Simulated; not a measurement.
# Si, PBE: a self-consistent calculation at fixed positions

Program: an electronic-structure code (development build), plane waves with its own PAW datasets. The system is an isolated atom, molecule or cluster in a periodic box.

## Input

Lengths are in Å, energies in eV and positions fractional. Keys for the starting density, mixing and convergence are left out.

```yaml
crystal:
  lattice:
    - [10.268381, 0.0, 0.0]
    - [0.0, 9.067057, 0.0]
    - [0.0, 0.0, 10.738968]
  atoms:
    - { symbol: Si, position: [0.442454, 0.019488, 0.911481] }
kpoints:
  mp_grid: { grid: [1, 1, 1], shift: [0.0, 0.0, 0.0] }
magnetization:
  spin_polarized: false
scf:
  occupations: { method: fermi_dirac }
  lower_state_search: "off"
hamiltonian:
  pseudopotentials: { kind: paw }
  xc: pbe
basis:
  ecutwfc: 420
```

## Result

- Free energy: -630.7750 eV per cell, -630.7750 eV per atom (its zero depends on the PAW datasets)
- Energy extrapolated to zero smearing: -630.5841 eV per cell
- Valence electrons: 4
- k-points at the start of the run: 1
- Spin: not polarised

Electrons near each atom are the smooth valence density's integral over a sphere (radii in Å: Si 1.40). The spheres may overlap, only waves up to 11 Å⁻¹ are summed, and the values aren't ionic charges.

| Atom | Electrons |
|---|---|
| Si 1 | 2.54 |

Long-wave Fourier components of the smooth valence density, as its integral over the cell times exp(-iG·r), in electrons:

| h k l | d, Å | Re | Im |
|---|---|---|---|
| 0 0 1 | 10.739 | 3.02 | 1.88 |
| 1 0 0 | 10.268 | -3.29 | -1.24 |
| 0 1 0 | 9.067 | 3.37 | -0.41 |
| 1 0 1 | 7.422 | -1.91 | -2.49 |
| 1 0 -1 | 7.422 | -3.08 | 0.61 |
| 0 1 1 | 6.928 | 2.75 | 1.27 |
| 0 1 -1 | 6.928 | 2.36 | -1.90 |
| 1 1 0 | 6.797 | -2.91 | -0.71 |
| 1 -1 0 | 6.797 | -2.66 | -1.40 |
| 1 1 1 | 5.743 | -1.88 | -1.91 |
| 1 1 -1 | 5.743 | -2.55 | 0.84 |
| 1 -1 1 | 5.743 | -1.36 | -2.31 |
| 1 -1 -1 | 5.743 | -2.68 | 0.19 |
| 0 0 2 | 5.370 | 1.12 | 2.27 |

This state isn't known to be the ground state.
